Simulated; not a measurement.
# TiCl2O4Cu4Li4, LDA +U: a self-consistent calculation at fixed positions

Program: an electronic-structure code (development build), plane waves with its own PAW datasets. The cell is a stack of two films. It was generated, and needn't be a real material.

## Input

Lengths are in Å, energies in eV and positions fractional. Keys for the starting density, mixing and convergence are left out.

```yaml
crystal:
  lattice:
    - [6.723576, 0.062563, 0.061499]
    - [1.022975, -3.494922, 0.073987]
    - [0.08751, -0.170662, 9.317835]
  atoms:
    - { symbol: Ti, position: [0.407839, 0.92899, 0.232261], spin: 1.0 }
    - { symbol: Cl, position: [0.755027, 0.758174, 0.111089] }
    - { symbol: Cl, position: [0.280354, 0.476998, 0.058259] }
    - { symbol: O, position: [0.893638, 0.185295, 0.429543] }
    - { symbol: O, position: [0.280487, 0.500496, 0.431619] }
    - { symbol: O, position: [0.278602, 0.983433, 0.679193] }
    - { symbol: O, position: [0.886015, 0.681283, 0.668311] }
    - { symbol: Cu, position: [0.571643, 0.331899, 0.433931], spin: 1.0 }
    - { symbol: Cu, position: [0.277952, 0.983408, 0.864308], spin: 1.0 }
    - { symbol: Cu, position: [0.586768, 0.834501, 0.681684], spin: 1.0 }
    - { symbol: Cu, position: [0.906044, 0.678606, 0.872116], spin: 1.0 }
    - { symbol: Li, position: [0.952238, 0.167304, 0.638479] }
    - { symbol: Li, position: [0.951036, 0.643665, 0.467323] }
    - { symbol: Li, position: [0.216499, 0.014762, 0.475409] }
    - { symbol: Li, position: [0.22165, 0.510528, 0.642229] }
kpoints:
  mp_grid: { grid: [3, 5, 2], shift: [0.0, 0.5, 0.0] }
magnetization:
  spin_polarized: true
scf:
  occupations: { method: gaussian, width: 0.0141 }
hamiltonian:
  pseudopotentials: { kind: paw }
  xc: lda
  hubbard:
    projectors: all-electron-ortho-atomic
    sites:
      - { species: Cu, l: d, u_eff: 3.46 }
      - { species: Ti, l: d, u_eff: 6.9 }
basis:
  ecutwfc: 420
```

## Result

- Free energy: -33787.9030 eV per cell, -2252.5269 eV per atom (its zero depends on the PAW datasets)
- Energy extrapolated to zero smearing: -33787.9030 eV per cell
- Valence electrons: 138
- k-points at the start of the run: 16
- Spin: collinear
- Total spin moment of the cell: about 2.0 μB

Electrons near each atom are the smooth valence density's integral over a sphere (radii in Å: Ti 1.40, Cl 1.28, O 0.95, Cu 1.40, Li 1.40). The spheres may overlap, only waves up to 11 Å⁻¹ are summed, and the values aren't ionic charges. The spin moments are the program's own, from other spheres that don't overlap.

| Atom | Electrons | Spin moment, μB |
|---|---|---|
| Ti 1 | 10.49 | 1.57 |
| Cl 2 | 6.18 | -0.01 |
| Cl 3 | 6.24 | 0.00 |
| O 4 | 5.56 | 0.00 |
| O 5 | 5.61 | -0.01 |
| O 6 | 5.72 | 0.00 |
| O 7 | 5.65 | 0.00 |
| Cu 8 | 18.67 | -0.01 |
| Cu 9 | 18.96 | 0.00 |
| Cu 10 | 18.61 | 0.00 |
| Cu 11 | 18.47 | 0.00 |
| Li 12 | 3.92 | 0.00 |
| Li 13 | 3.94 | 0.00 |
| Li 14 | 3.93 | 0.00 |
| Li 15 | 3.84 | 0.00 |

Long-wave Fourier components of the smooth valence density, as its integral over the cell times exp(-iG·r), in electrons:

| h k l | d, Å | Re | Im |
|---|---|---|---|
| 0 0 1 | 9.312 | -12.4 | 27.4 |
| 1 0 0 | 6.470 | -16.4 | -3.41 |
| 1 0 1 | 5.333 | 16.5 | 0.69 |
| 1 0 -1 | 5.295 | 17.9 | -23.4 |
| 0 0 2 | 4.656 | -2.44 | 18.9 |
| 1 0 2 | 3.793 | 15.2 | 12.7 |
| 1 0 -2 | 3.766 | 0.03 | -8.38 |
| 1 1 0 | 3.504 | -23.2 | -9.06 |
| 0 1 0 | 3.502 | 11.8 | 22.7 |
| 1 1 1 | 3.325 | -6.80 | -32.9 |
| 0 1 1 | 3.319 | -19.5 | 35.2 |
| 0 1 -1 | 3.239 | 34.6 | 7.36 |
| 1 1 -1 | 3.236 | -34.2 | 18.9 |
| 2 0 0 | 3.235 | -3.78 | 16.2 |

This state isn't known to be the ground state.
